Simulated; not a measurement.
# As4Ni4, PBE: a self-consistent calculation at fixed positions

Program: an electronic-structure code (development build), plane waves with its own PAW datasets. The cell is a known structure type with other elements put in, at an estimated volume. It was generated, and needn't be a real material.

## Input

Lengths are in Å, energies in eV and positions fractional. Keys for the starting density, mixing and convergence are left out.

```yaml
crystal:
  lattice:
    - [0.0, 3.28419387, 0.0]
    - [3.28419387, 0.0, 0.0]
    - [3.28419487, 3.28419487, -11.11318625]
  atoms:
    - { symbol: As, position: [0.416, 0.416, 0.084] }
    - { symbol: As, position: [0.416, 0.416, 0.584] }
    - { symbol: As, position: [0.166, 0.666, 0.334] }
    - { symbol: As, position: [0.166, 0.666, 0.834] }
    - { symbol: Ni, position: [0.0, 0.0, 0.0], spin: 2, spin_axis: [0.99938, -0.0051, -0.0347] }
    - { symbol: Ni, position: [0.0, 0.0, 0.5], spin: 2, spin_axis: [-0.64444, -0.58658, -0.49052] }
    - { symbol: Ni, position: [0.75, 0.25, 0.25], spin: 2, spin_axis: [-0.99109, 0.11264, 0.07107] }
    - { symbol: Ni, position: [0.75, 0.25, 0.75], spin: 2, spin_axis: [-0.06148, 0.49387, 0.86736] }
kpoints:
  mp_grid: { grid: [6, 6, 2], shift: [0.5, 0.5, 0.0] }
magnetization:
  noncollinear: true
  spin_orbit: false
scf:
  occupations: { method: fermi_dirac, width: 0.1266 }
hamiltonian:
  pseudopotentials: { kind: paw }
  xc: pbe
basis:
  ecutwfc: 420
```

## Result

- Free energy: -42783.7282 eV per cell, -5347.9660 eV per atom (its zero depends on the PAW datasets)
- Energy extrapolated to zero smearing: -42783.5991 eV per cell
- Valence electrons: 132
- k-points at the start of the run: 72
- Spin: spinor wavefunctions, with every site's spin moment under 0.01 μB

Electrons near each atom are the smooth valence density's integral over a sphere (radii in Å: As 1.40, Ni 1.38). The spheres may overlap, only waves up to 11 Å⁻¹ are summed, and the values aren't ionic charges.

| Atom | Electrons |
|---|---|
| As 1 | 14.15 |
| As 2 | 14.15 |
| As 3 | 14.15 |
| As 4 | 14.15 |
| Ni 5 | 17.72 |
| Ni 6 | 17.72 |
| Ni 7 | 17.72 |
| Ni 8 | 17.72 |

Long-wave Fourier components of the smooth valence density, as the integral over the cell of the density times exp(-iG·r), in electrons:

| h k l | d, Å | Re | Im |
|---|---|---|---|
| 1 0 2 | 3.150 | 20.4 | 0.36 |
| 0 1 0 | 3.150 | -0.36 | -20.4 |
| 1 0 0 | 3.150 | 20.4 | -0.36 |
| 0 1 2 | 3.150 | -0.36 | 20.4 |
| 0 0 4 | 2.778 | 32.8 | -32.5 |
| 0 1 -2 | 2.458 | 41.8 | 7.28 |
| 1 0 4 | 2.458 | 7.28 | 41.8 |
| 1 0 -2 | 2.458 | 7.28 | -41.8 |
| 0 1 4 | 2.458 | 41.8 | -7.28 |
| 1 -1 2 | 2.143 | 59.2 | -26.6 |
| 1 1 0 | 2.143 | 59.2 | 26.6 |
| 1 1 4 | 2.143 | 59.2 | -26.6 |
| 1 -1 -2 | 2.143 | 59.2 | 26.6 |
| 0 1 -4 | 1.841 | 24.6 | -37.2 |

This state isn't known to be the ground state.
